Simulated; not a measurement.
# Sb4Pr2Pd2, PBE: a self-consistent calculation at fixed positions

Program: an electronic-structure code (development build), plane waves with its own PAW datasets. The cell is strained, with displaced atoms. It was generated, and needn't be a real material.

## Input

Lengths are in Å, energies in eV and positions fractional. Keys for the starting density, mixing and convergence are left out.

```yaml
crystal:
  lattice:
    - [4.40732, -0.018159, 0.016671]
    - [-0.018159, 4.382674, 0.043564]
    - [0.03657, 0.095561, 9.846211]
  atoms:
    - { symbol: Sb, position: [0.755837, 0.258248, 0.523473] }
    - { symbol: Sb, position: [0.267198, 0.7562, 0.505938] }
    - { symbol: Sb, position: [0.224465, 0.246828, 0.644958] }
    - { symbol: Sb, position: [0.765472, 0.755129, 0.358372] }
    - { symbol: Pr, position: [0.231063, 0.251991, 0.259], spin: 2.0 }
    - { symbol: Pr, position: [0.740926, 0.751821, 0.765375], spin: 2.0 }
    - { symbol: Pd, position: [0.758142, 0.260748, 0.99592], spin: 1.0 }
    - { symbol: Pd, position: [0.274927, 0.758933, 0.006309], spin: 1.0 }
kpoints:
  mp_grid: { grid: [4, 4, 2], shift: [0.0, 0.5, 0.5] }
magnetization:
  spin_polarized: true
scf:
  occupations: { method: fermi_dirac, width: 0.016 }
hamiltonian:
  pseudopotentials: { kind: paw }
  xc: pbe
basis:
  ecutwfc: 420
```

## Result

- Free energy: -53746.7190 eV per cell, -6718.3399 eV per atom (its zero depends on the PAW datasets)
- Energy extrapolated to zero smearing: -53746.7154 eV per cell
- Valence electrons: 122
- k-points at the start of the run: 16
- Spin: collinear
- Total spin moment of the cell: about 5.0 μB

Electrons near each atom are the smooth valence density's integral over a sphere (radii in Å: Sb 1.40, Pr 1.40, Pd 1.40). The spheres may overlap, only waves up to 11 Å⁻¹ are summed, and the values aren't ionic charges. The spin moments are the program's own, from other spheres that don't overlap.

| Atom | Electrons | Spin moment, μB |
|---|---|---|
| Sb 1 | 13.74 | 0.00 |
| Sb 2 | 13.69 | 0.00 |
| Sb 3 | 13.70 | 0.02 |
| Sb 4 | 13.49 | 0.01 |
| Pr 5 | 10.49 | 2.23 |
| Pr 6 | 10.50 | 2.21 |
| Pd 7 | 17.02 | -0.04 |
| Pd 8 | 17.02 | -0.05 |

Long-wave Fourier components of the smooth valence density, as its integral over the cell times exp(-iG·r), in electrons:

| h k l | d, Å | Re | Im |
|---|---|---|---|
| 0 0 1 | 9.845 | -10.6 | 2.50 |
| 0 0 2 | 4.922 | 30.3 | -1.88 |
| 1 0 0 | 4.407 | 1.14 | 0.41 |
| 0 1 0 | 4.382 | 0.28 | 0.04 |
| 1 0 1 | 4.034 | -3.33 | 0.43 |
| 0 1 1 | 4.033 | 3.13 | 0.87 |
| 1 0 -1 | 4.011 | -1.76 | 1.86 |
| 0 1 -1 | 3.974 | -3.94 | 0.94 |
| 0 1 2 | 3.305 | -19.7 | 0.95 |
| 1 0 2 | 3.296 | -21.3 | -0.17 |
| 0 0 3 | 3.281 | 23.4 | 4.33 |
| 1 0 -2 | 3.271 | 15.2 | 0.55 |
| 0 1 -2 | 3.241 | 18.7 | 0.66 |
| 1 -1 0 | 3.120 | -12.1 | 3.40 |

This state isn't known to be the ground state. An open f shell has many self-consistent states, and a run often ends in a higher one.
